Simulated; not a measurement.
# Sc2Au2Si2, PBEsol with spin-orbit coupling: a self-consistent calculation at fixed positions

Program: an electronic-structure code (development build), plane waves with its own PAW datasets. The cell is a known structure type with other elements put in, at an estimated volume, with no exact symmetry. It was generated, and needn't be a real material.

## Input

Lengths are in Å, energies in eV and positions fractional. Keys for the starting density, mixing and convergence are left out.

```yaml
crystal:
  lattice:
    - [4.25782178, 0.05046555, 0.06306143]
    - [-2.08520616, 3.77997354, -0.0865688]
    - [0.10185381, -0.10264688, 6.65178696]
  atoms:
    - { symbol: Sc, position: [0.026437, 0.008351, 0.492187] }
    - { symbol: Au, position: [0.648147, 0.3141, 0.221333] }
    - { symbol: Au, position: [0.660863, 0.313699, 0.781794] }
    - { symbol: Sc, position: [0.003002, 0.978268, 0.005782] }
    - { symbol: Si, position: [0.341943, 0.707662, 0.301909] }
    - { symbol: Si, position: [0.342582, 0.664934, 0.702699] }
kpoints:
  mp_grid: { grid: [5, 5, 3], shift: [0.0, 0.5, 0.5] }
magnetization:
  noncollinear: true
  spin_orbit: true
scf:
  occupations: { method: methfessel_paxton, width: 0.1337 }
hamiltonian:
  pseudopotentials: { kind: paw_fr }
  xc: pbesol
basis:
  ecutwfc: 420
```

## Result

- Free energy: -31558.1910 eV per cell, -5259.6985 eV per atom (its zero depends on the PAW datasets)
- Energy extrapolated to zero smearing: -31558.1910 eV per cell
- Valence electrons: 68
- k-points at the start of the run: 38
- Spin: spinor wavefunctions, with every site's spin moment under 0.01 μB

Electrons near each atom are the smooth valence density's integral over a sphere (radii in Å: Sc 1.40, Au 1.40, Si 1.40). The spheres may overlap, only waves up to 11 Å⁻¹ are summed, and the values aren't ionic charges.

| Atom | Electrons |
|---|---|
| Sc 1 | 9.64 |
| Au 2 | 18.08 |
| Au 3 | 18.04 |
| Sc 4 | 9.52 |
| Si 5 | 3.53 |
| Si 6 | 3.43 |

Long-wave Fourier components of the smooth valence density, as the integral over the cell of the density times exp(-iG·r), in electrons:

| h k l | d, Å | Re | Im |
|---|---|---|---|
| 0 0 1 | 6.647 | 4.54 | -0.85 |
| 0 1 0 | 3.803 | 2.71 | -21.7 |
| 1 0 0 | 3.752 | -2.70 | 18.4 |
| 1 -1 0 | 3.676 | -2.01 | -22.2 |
| 0 1 -1 | 3.345 | -1.76 | -3.07 |
| 0 0 2 | 3.324 | -12.1 | 0.72 |
| 1 0 1 | 3.285 | -2.73 | 5.91 |
| 1 -1 1 | 3.275 | -3.00 | -6.05 |
| 0 1 1 | 3.259 | -1.49 | -4.72 |
| 1 0 -1 | 3.251 | -1.55 | 5.34 |
| 1 -1 -1 | 3.162 | -1.24 | -3.65 |
| 0 1 -2 | 2.541 | 17.8 | 16.3 |
| 1 -1 2 | 2.518 | 20.9 | 12.6 |
| 1 0 2 | 2.503 | 20.7 | -14.9 |

This state isn't known to be the ground state.
